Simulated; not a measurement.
# F2, PBE: a self-consistent calculation at fixed positions

Program: an electronic-structure code (development build), plane waves with its own PAW datasets. The system is an isolated atom, molecule or cluster in a periodic box.

## Input

Lengths are in Å, energies in eV and positions fractional. Keys for the starting density, mixing and convergence are left out.

```yaml
crystal:
  lattice:
    - [10.853469, 0.0, 0.0]
    - [0.0, 9.591549, 0.0]
    - [0.0, 0.0, 9.854319]
  atoms:
    - { symbol: F, position: [0.906871, 0.060763, 0.633552] }
    - { symbol: F, position: [0.027183, 0.141795, 0.648635] }
kpoints:
  mp_grid: { grid: [1, 1, 1], shift: [0.0, 0.0, 0.0] }
magnetization:
  spin_polarized: false
scf:
  occupations: { method: fermi_dirac }
  lower_state_search: "off"
hamiltonian:
  pseudopotentials: { kind: paw }
  xc: pbe
basis:
  ecutwfc: 420
```

## Result

- Free energy: -1611.0087 eV per cell, -805.5044 eV per atom (its zero depends on the PAW datasets)
- Energy extrapolated to zero smearing: -1611.0087 eV per cell
- Valence electrons: 14
- k-points at the start of the run: 1
- Spin: not polarised

Electrons near each atom are the smooth valence density's integral over a sphere (radii in Å: F 0.96). The spheres may overlap, only waves up to 11 Å⁻¹ are summed, and the values aren't ionic charges.

| Atom | Electrons |
|---|---|
| F 1 | 6.45 |
| F 2 | 6.45 |

Long-wave Fourier components of the smooth valence density, as its integral over the cell times exp(-iG·r), in electrons:

| h k l | d, Å | Re | Im |
|---|---|---|---|
| 1 0 0 | 10.854 | 12.5 | 2.62 |
| 0 0 1 | 9.854 | -8.58 | 10.5 |
| 0 1 0 | 9.591 | 10.6 | -7.81 |
| 1 0 1 | 7.296 | -9.43 | 7.61 |
| 1 0 -1 | 7.296 | -5.77 | -11.2 |
| 1 1 0 | 7.187 | 9.77 | -4.47 |
| 1 -1 0 | 7.187 | 8.74 | 9.82 |
| 0 1 1 | 6.873 | -0.60 | 12.6 |
| 0 1 -1 | 6.873 | -12.5 | -3.20 |
| 1 1 1 | 5.807 | -2.54 | 9.75 |
| 1 1 -1 | 5.807 | -9.68 | -4.76 |
| 1 -1 1 | 5.807 | -12.7 | 0.55 |
| 1 -1 -1 | 5.807 | 2.03 | -12.7 |
| 2 0 0 | 5.427 | 8.54 | 3.75 |

This state isn't known to be the ground state.
